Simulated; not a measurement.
# Cr3Al12, r2SCAN: a self-consistent calculation at fixed positions

Program: an electronic-structure code (development build), plane waves with its own PAW datasets. The cell is strained, with displaced atoms. It was generated, and needn't be a real material.

## Input

Lengths are in Å, energies in eV and positions fractional. Keys for the starting density, mixing and convergence are left out.

```yaml
crystal:
  lattice:
    - [4.942924, -0.036871, -0.005348]
    - [2.533707, -8.640042, -0.045862]
    - [0.885814, -0.031507, -4.935384]
  atoms:
    - { symbol: Cr, position: [0.307974, 0.268523, 0.18099] }
    - { symbol: Cr, position: [0.564387, 0.72782, 0.208338] }
    - { symbol: Al, position: [0.277361, 0.992212, 0.007372] }
    - { symbol: Cr, position: [0.739599, 0.007195, 0.851461] }
    - { symbol: Al, position: [0.625231, 0.996961, 0.367019] }
    - { symbol: Al, position: [0.81471, 0.243969, 0.08396] }
    - { symbol: Al, position: [0.042566, 0.766376, 0.07029] }
    - { symbol: Al, position: [0.461243, 0.259222, 0.668737] }
    - { symbol: Al, position: [0.718944, 0.751485, 0.663368] }
    - { symbol: Al, position: [0.022892, 0.161285, 0.555191] }
    - { symbol: Al, position: [0.161535, 0.868452, 0.538401] }
    - { symbol: Al, position: [0.84809, 0.469459, 0.44344] }
    - { symbol: Al, position: [0.279046, 0.538407, 0.441047] }
    - { symbol: Al, position: [0.991038, 0.49172, 0.893329] }
    - { symbol: Al, position: [0.503387, 0.496332, 0.915828] }
kpoints:
  mp_grid: { grid: [4, 2, 4], shift: [0.5, 0.5, 0.0] }
magnetization:
  spin_polarized: false
scf:
  occupations: { method: fermi_dirac }
  lower_state_search: "off"
hamiltonian:
  pseudopotentials: { kind: paw }
  xc: r2scan
basis:
  ecutwfc: 500
```

## Result

- Free energy: -16633.1065 eV per cell, -1108.8738 eV per atom (its zero depends on the PAW datasets)
- Energy extrapolated to zero smearing: -16633.0088 eV per cell
- Valence electrons: 78
- k-points at the start of the run: 16
- Spin: not polarised

Electrons near each atom are the smooth valence density's integral over a sphere (radii in Å: Cr 1.40, Al 1.40). The spheres may overlap, only waves up to 11 Å⁻¹ are summed, and the values aren't ionic charges.

| Atom | Electrons |
|---|---|
| Cr 1 | 13.72 |
| Cr 2 | 13.69 |
| Al 3 | 2.42 |
| Cr 4 | 13.89 |
| Al 5 | 2.41 |
| Al 6 | 2.47 |
| Al 7 | 2.40 |
| Al 8 | 2.45 |
| Al 9 | 2.40 |
| Al 10 | 2.46 |
| Al 11 | 2.49 |
| Al 12 | 2.49 |
| Al 13 | 2.44 |
| Al 14 | 2.60 |
| Al 15 | 2.53 |

Long-wave Fourier components of the smooth valence density, as its integral over the cell times exp(-iG·r), in electrons:

| h k l | d, Å | Re | Im |
|---|---|---|---|
| 0 1 0 | 8.621 | 8.27 | -0.82 |
| 0 0 1 | 4.934 | 13.5 | -11.2 |
| 1 1 0 | 4.697 | -12.8 | 5.66 |
| 1 0 0 | 4.666 | -13.9 | 5.49 |
| 0 2 0 | 4.310 | -8.85 | -0.74 |
| 0 1 1 | 4.301 | 6.39 | 8.46 |
| 0 1 -1 | 4.264 | 3.89 | -12.7 |
| 1 1 1 | 3.743 | -17.7 | 15.8 |
| 1 2 0 | 3.736 | 16.0 | 16.7 |
| 1 0 1 | 3.715 | -17.7 | 14.9 |
| 1 -1 0 | 3.690 | 13.6 | 15.6 |
| 0 2 1 | 3.262 | -0.52 | 25.2 |
| 0 2 -1 | 3.230 | -0.71 | -25.2 |
| 1 2 1 | 3.207 | 3.06 | -4.61 |

This state isn't known to be the ground state.
